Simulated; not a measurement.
# CdGeS4Li2, a composed functional: a self-consistent calculation at fixed positions

Program: an electronic-structure code (development build), plane waves with its own PAW datasets. The cell is a known structure type with other elements put in, at an estimated volume. It was generated, and needn't be a real material.

## Input

Lengths are in Å, energies in eV and positions fractional. Keys for the starting density, mixing and convergence are left out.

```yaml
crystal:
  lattice:
    - [-3.236796, 3.236796, 3.851115]
    - [3.236796, -3.236796, 3.851115]
    - [3.236796, 3.236796, -3.851115]
  atoms:
    - { symbol: Cd, position: [0.0, 0.0, 0.0] }
    - { symbol: Ge, position: [0.5, 0.5, 0.0] }
    - { symbol: S, position: [0.4654, 0.4654, 0.606] }
    - { symbol: S, position: [0.5346, 0.1406, 0.0] }
    - { symbol: S, position: [0.8594, 0.8594, 0.394] }
    - { symbol: S, position: [0.1406, 0.5346, 0.0] }
    - { symbol: Li, position: [0.75, 0.25, 0.5] }
    - { symbol: Li, position: [0.25, 0.75, 0.5] }
kpoints:
  mp_grid: { grid: [4, 4, 4], shift: [0.0, 0.0, 0.0] }
magnetization:
  spin_polarized: false
scf:
  occupations: { method: fermi_dirac }
  lower_state_search: "off"
hamiltonian:
  pseudopotentials: { kind: paw }
  xc: { exchange: { slater: 0.46, rpw86: 0.54 }, correlation: pbe }
basis:
  ecutwfc: 420
```

## Result

- Free energy: -16410.6311 eV per cell, -2051.3289 eV per atom (its zero depends on the PAW datasets)
- Energy extrapolated to zero smearing: -16410.6243 eV per cell
- Valence electrons: 64
- k-points at the start of the run: 13
- Spin: not polarised

Electrons near each atom are the smooth valence density's integral over a sphere (radii in Å: Cd 1.40, Ge 1.40, S 1.32, Li 1.40). The spheres may overlap, only waves up to 11 Å⁻¹ are summed, and the values aren't ionic charges.

| Atom | Electrons |
|---|---|
| Cd 1 | 18.37 |
| Ge 2 | 13.52 |
| S 3 | 5.33 |
| S 4 | 5.33 |
| S 5 | 5.33 |
| S 6 | 5.33 |
| Li 7 | 2.88 |
| Li 8 | 2.88 |

Long-wave Fourier components of the smooth valence density, as the integral over the cell of the density times exp(-iG·r), in electrons:

| h k l | d, Å | Re | Im |
|---|---|---|---|
| 0 1 0 | 4.956 | 2.01 | 0.00 |
| 0 1 -1 | 4.956 | 2.01 | 0.00 |
| 1 0 0 | 4.956 | 2.01 | 0.00 |
| 1 0 -1 | 4.956 | 2.01 | 0.00 |
| 0 0 1 | 4.577 | 25.2 | 0.00 |
| 1 -1 0 | 4.577 | 25.2 | 0.00 |
| 1 1 -1 | 3.851 | 15.2 | 0.00 |
| 1 -1 1 | 3.237 | 18.5 | 0.00 |
| 1 -1 -1 | 3.237 | 18.5 | 0.00 |
| 0 2 -1 | 2.947 | 25.9 | -8.16 |
| 1 1 0 | 2.947 | 25.9 | 8.16 |
| 1 1 -2 | 2.947 | 25.9 | 8.16 |
| 2 0 -1 | 2.947 | 25.9 | -8.16 |
| 0 1 1 | 2.710 | 4.61 | -4.41 |

This state isn't known to be the ground state.
